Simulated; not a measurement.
# Pr2Ni2CoC, a composed functional: a self-consistent calculation at fixed positions

Program: an electronic-structure code (development build), plane waves with its own PAW datasets. The cell is a known structure type with other elements put in, then strained and with its atoms displaced. It was generated, and needn't be a real material.

## Input

Lengths are in Å, energies in eV and positions fractional. Keys for the starting density, mixing and convergence are left out.

```yaml
crystal:
  lattice:
    - [-1.928455, 2.928979, 4.363975]
    - [3.838658, 0.003043, -0.010195]
    - [1.933097, 2.954405, -4.37918]
  atoms:
    - { symbol: Pr, position: [0.314579, 0.814645, 0.708904] }
    - { symbol: Pr, position: [0.683752, 0.174103, 0.30002] }
    - { symbol: Ni, position: [0.786535, 0.503955, 0.770223] }
    - { symbol: Ni, position: [0.200285, 0.498901, 0.200803] }
    - { symbol: Co, position: [0.011352, 0.993289, 0.013224] }
    - { symbol: C, position: [0.508325, 0.506084, 0.512688] }
kpoints:
  mp_grid: { grid: [4, 5, 4], shift: [0.0, 0.5, 0.0] }
magnetization:
  spin_polarized: false
scf:
  occupations: { method: fermi_dirac, width: 0.033 }
  lower_state_search: "off"
hamiltonian:
  pseudopotentials: { kind: paw }
  xc: { exchange: { rpbe: 0.56, b88: 0.44 }, correlation: lda }
basis:
  ecutwfc: 420
```

## Result

- Free energy: -31207.6902 eV per cell, -5201.2817 eV per atom (its zero depends on the PAW datasets)
- Energy extrapolated to zero smearing: -31207.6413 eV per cell
- Valence electrons: 83
- k-points at the start of the run: 42
- Spin: not polarised

Electrons near each atom are the smooth valence density's integral over a sphere (radii in Å: Pr 1.40, Ni 1.38, Co 1.39, C 1.06). The spheres may overlap, only waves up to 11 Å⁻¹ are summed, and the values aren't ionic charges.

| Atom | Electrons |
|---|---|
| Pr 1 | 10.54 |
| Pr 2 | 10.56 |
| Ni 3 | 18.68 |
| Ni 4 | 18.34 |
| Co 5 | 16.88 |
| C 6 | 4.38 |

Long-wave Fourier components of the smooth valence density, as its integral over the cell times exp(-iG·r), in electrons:

| h k l | d, Å | Re | Im |
|---|---|---|---|
| 0 0 1 | 4.891 | 13.5 | -0.20 |
| 1 0 0 | 4.868 | 13.0 | -0.58 |
| 1 0 -1 | 4.366 | 36.2 | -1.73 |
| 1 -1 -1 | 3.521 | -14.9 | 0.58 |
| 0 1 0 | 3.507 | -12.5 | 1.17 |
| 0 1 1 | 3.217 | -3.06 | -1.50 |
| 1 -1 0 | 3.213 | -3.84 | -1.51 |
| 1 0 1 | 2.942 | 2.02 | -5.68 |
| 1 0 -2 | 2.614 | 21.2 | 0.77 |
| 2 0 -1 | 2.604 | 25.6 | -0.41 |
| 1 -1 -2 | 2.599 | 16.9 | 1.71 |
| 2 -1 -1 | 2.590 | 13.0 | -1.12 |
| 0 1 -1 | 2.586 | 15.2 | 2.45 |
| 1 1 0 | 2.581 | 12.4 | -0.52 |

This state isn't known to be the ground state.
